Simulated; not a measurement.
# P2Ni2Eu, a composed functional: a self-consistent calculation at fixed positions

Program: an electronic-structure code (development build), plane waves with its own PAW datasets. The cell is strained, with displaced atoms. It was generated, and needn't be a real material.

## Input

Lengths are in Å, energies in eV and positions fractional. Keys for the starting density, mixing and convergence are left out.

```yaml
crystal:
  lattice:
    - [0.037393, 3.834471, 0.111438]
    - [3.852331, 0.037393, -0.054561]
    - [2.010459, 1.801954, -4.71915]
  atoms:
    - { symbol: P, position: [0.428886, 0.403999, 0.281926], spin: 0.0 }
    - { symbol: P, position: [0.625734, 0.583048, 0.762218], spin: 0.0 }
    - { symbol: Ni, position: [0.772437, 0.284591, 0.51892], spin: 2.0 }
    - { symbol: Ni, position: [0.237625, 0.780478, 0.498688], spin: 2.0 }
    - { symbol: Eu, position: [0.960099, 0.970942, 0.050038], spin: 7.0 }
kpoints:
  mp_grid: { grid: [3, 3, 2], shift: [0, 0, 0] }
magnetization:
  spin_polarized: true
scf:
  occupations: { method: fermi_dirac }
hamiltonian:
  pseudopotentials: { kind: paw }
  xc:
    exchange: pbe
    correlation: pbe
    exx: [{ coeff: 0.236, omega: 0.454 }, { coeff: 0.089 }]
basis:
  ecutwfc: 420
```

## Result

The hybrid ran on the mesh above. Its free energy and density were then corrected to a 5×5×4 mesh, by adding the change that a PBE run showed between the two meshes.

- Free energy: -21959.1898 eV per cell, -4391.8380 eV per atom (its zero depends on the PAW datasets)
- Valence electrons: 63
- k-points at the start of the run: 10
- Spin: collinear
- Total spin moment of the cell: about 6.6 μB

Electrons near each atom are the smooth valence density's integral over a sphere (radii in Å: P 1.39, Ni 1.38, Eu 1.40). The spheres may overlap, only waves up to 11 Å⁻¹ are summed, and the values aren't ionic charges. The spin moments are the program's own, from other spheres that don't overlap.

| Atom | Electrons | Spin moment, μB |
|---|---|---|
| P 1 | 5.30 | -0.01 |
| P 2 | 5.12 | -0.01 |
| Ni 3 | 18.55 | -0.01 |
| Ni 4 | 18.33 | -0.01 |
| Eu 5 | 15.02 | 6.50 |

Long-wave Fourier components of the smooth valence density, as the integral over the cell of the density times exp(-iG·r), in electrons:

| h k l | d, Å | Re | Im |
|---|---|---|---|
| 0 0 1 | 4.740 | -19.7 | -2.27 |
| 1 0 0 | 3.624 | 10.2 | 3.43 |
| 0 1 1 | 3.604 | 11.0 | -1.83 |
| 0 1 0 | 3.532 | 6.47 | 1.94 |
| 1 0 1 | 3.482 | 3.60 | 0.52 |
| 1 1 1 | 2.744 | -13.4 | 7.77 |
| 1 -1 0 | 2.688 | -14.1 | -4.48 |
| 1 0 -1 | 2.509 | 7.08 | 4.25 |
| 0 1 2 | 2.478 | 5.77 | -2.81 |
| 0 1 -1 | 2.409 | 6.63 | 4.04 |
| 1 -1 -1 | 2.401 | 30.4 | 8.40 |
| 1 1 0 | 2.396 | 30.9 | -2.51 |
| 1 0 2 | 2.371 | 14.0 | -4.24 |
| 0 0 2 | 2.370 | 27.9 | -6.53 |

This state isn't known to be the ground state. The atoms' spin moments are those before the correction to the finer mesh.
